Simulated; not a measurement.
# CuC2N2Se2, a composed functional: a self-consistent calculation at fixed positions

Program: an electronic-structure code (development build), plane waves with its own PAW datasets. The cell is a known structure type with other elements put in, at an estimated volume. It was generated, and needn't be a real material.

## Input

Lengths are in Å, energies in eV and positions fractional. Keys for the starting density, mixing and convergence are left out.

```yaml
crystal:
  lattice:
    - [4.02997, 0.0, 0.0]
    - [1.708865, 5.338262, 0.0]
    - [0.536426, 1.137264, 6.116437]
  atoms:
    - { symbol: Cu, position: [0.0, 0.0, 0.0] }
    - { symbol: C, position: [0.22451, 0.51547, 0.78756] }
    - { symbol: C, position: [0.77549, 0.48453, 0.21244] }
    - { symbol: "N", position: [0.84415, 0.28463, 0.15861] }
    - { symbol: "N", position: [0.15585, 0.71537, 0.84139] }
    - { symbol: Se, position: [0.32667, 0.22294, 0.71543] }
    - { symbol: Se, position: [0.67333, 0.77706, 0.28457] }
kpoints:
  mp_grid: { grid: [5, 4, 3], shift: [0.0, 0.5, 0.0] }
magnetization:
  spin_polarized: false
scf:
  occupations: { method: fermi_dirac, width: 0.0106 }
  lower_state_search: "off"
hamiltonian:
  pseudopotentials: { kind: paw }
  xc: { exchange: { pbe: 0.65, slater: 0.35 }, correlation: lda }
basis:
  ecutwfc: 420
```

## Result

- Free energy: -18818.9870 eV per cell, -2688.4267 eV per atom (its zero depends on the PAW datasets)
- Energy extrapolated to zero smearing: -18818.9868 eV per cell
- Valence electrons: 69
- k-points at the start of the run: 30
- Spin: not polarised

Electrons near each atom are the smooth valence density's integral over a sphere (radii in Å: Cu 1.40, C 1.06, N 1.02, Se 1.40). The spheres may overlap, only waves up to 11 Å⁻¹ are summed, and the values aren't ionic charges.

| Atom | Electrons |
|---|---|
| Cu 1 | 18.71 |
| C 2 | 4.84 |
| C 3 | 4.84 |
| N 4 | 5.33 |
| N 5 | 5.33 |
| Se 6 | 15.41 |
| Se 7 | 15.41 |

Long-wave Fourier components of the smooth valence density, as its integral over the cell times exp(-iG·r), in electrons:

| h k l | d, Å | Re | Im |
|---|---|---|---|
| 0 0 1 | 6.116 | 17.9 | 0.00 |
| 0 1 0 | 5.248 | 13.4 | 0.00 |
| 0 1 1 | 4.400 | 31.0 | 0.00 |
| 1 0 0 | 3.837 | 9.74 | 0.00 |
| 0 1 -1 | 3.666 | -3.93 | 0.00 |
| 1 1 0 | 3.652 | -2.44 | 0.00 |
| 1 1 1 | 3.371 | 6.36 | 0.00 |
| 1 0 1 | 3.290 | 49.1 | 0.00 |
| 1 0 -1 | 3.212 | -9.68 | 0.00 |
| 0 0 2 | 3.058 | -12.2 | 0.00 |
| 1 1 -1 | 2.944 | 35.9 | 0.00 |
| 0 1 2 | 2.881 | 0.61 | 0.00 |
| 1 -1 0 | 2.737 | 23.4 | 0.00 |
| 0 2 0 | 2.624 | -7.00 | 0.00 |

This state isn't known to be the ground state.
